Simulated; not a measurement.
# CrF3, PBE +U: a self-consistent calculation at fixed positions

Program: an electronic-structure code (development build), plane waves with its own PAW datasets. The cell is a known structure type with other elements put in, at an estimated volume. It was generated, and needn't be a real material.

## Input

Lengths are in Å, energies in eV and positions fractional. Keys for the starting density, mixing and convergence are left out.

```yaml
crystal:
  lattice:
    - [3.88988583, 0.0, 0.0]
    - [0.0, 3.88988583, 0.0]
    - [0.0, 0.0, 3.88988583]
  atoms:
    - { symbol: Cr, position: [0.0, 0.0, 0.0], spin: 3.0 }
    - { symbol: F, position: [0.5, 0.0, 0.0] }
    - { symbol: F, position: [0.0, 0.5, 0.0] }
    - { symbol: F, position: [0.0, 0.0, 0.5] }
kpoints:
  mp_grid: { grid: [5, 5, 5], shift: [0.5, 0.5, 0.5] }
magnetization:
  spin_polarized: true
scf:
  occupations: { method: gaussian, width: 0.0214 }
hamiltonian:
  pseudopotentials: { kind: paw }
  xc: pbe
  hubbard:
    projectors: all-electron-ortho-atomic
    sites: [{ species: Cr, l: d, u_eff: 3.25 }]
basis:
  ecutwfc: 420
```

## Result

- Free energy: -5803.2947 eV per cell, -1450.8237 eV per atom (its zero depends on the PAW datasets)
- Energy extrapolated to zero smearing: -5803.2947 eV per cell
- Valence electrons: 35
- k-points at the start of the run: 10
- Spin: collinear
- Total spin moment of the cell: about 3.0 μB

Electrons near each atom are the smooth valence density's integral over a sphere (radii in Å: Cr 1.40, F 0.96). The spheres may overlap, only waves up to 11 Å⁻¹ are summed, and the values aren't ionic charges. The spin moments are the program's own, from other spheres that don't overlap.

| Atom | Electrons | Spin moment, μB |
|---|---|---|
| Cr 1 | 13.79 | 2.43 |
| F 2 | 6.75 | 0.02 |
| F 3 | 6.75 | 0.02 |
| F 4 | 6.75 | 0.02 |

Eigenvalues of the Hubbard occupation matrices (spin up; spin down):

- Cr 1 3d: 0.23 0.23 0.97 0.97 0.97; 0.08 0.08 0.08 0.18 0.18

Long-wave Fourier components of the smooth valence density, as the integral over the cell of the density times exp(-iG·r), in electrons:

| h k l | d, Å | Re | Im |
|---|---|---|---|
| 0 0 1 | 3.890 | 16.5 | 0.00 |
| 0 1 0 | 3.890 | 16.5 | 0.00 |
| 1 0 0 | 3.890 | 16.5 | 0.00 |
| 0 1 1 | 2.751 | 3.40 | 0.00 |
| 0 1 -1 | 2.751 | 3.40 | 0.00 |
| 1 0 1 | 2.751 | 3.40 | 0.00 |
| 1 0 -1 | 2.751 | 3.40 | 0.00 |
| 1 1 0 | 2.751 | 3.40 | 0.00 |
| 1 -1 0 | 2.751 | 3.40 | 0.00 |
| 1 1 1 | 2.246 | -6.01 | 0.00 |
| 1 1 -1 | 2.246 | -6.01 | 0.00 |
| 1 -1 1 | 2.246 | -6.01 | 0.00 |
| 1 -1 -1 | 2.246 | -6.01 | 0.00 |
| 0 0 2 | 1.945 | 18.0 | 0.00 |

This state isn't known to be the ground state.
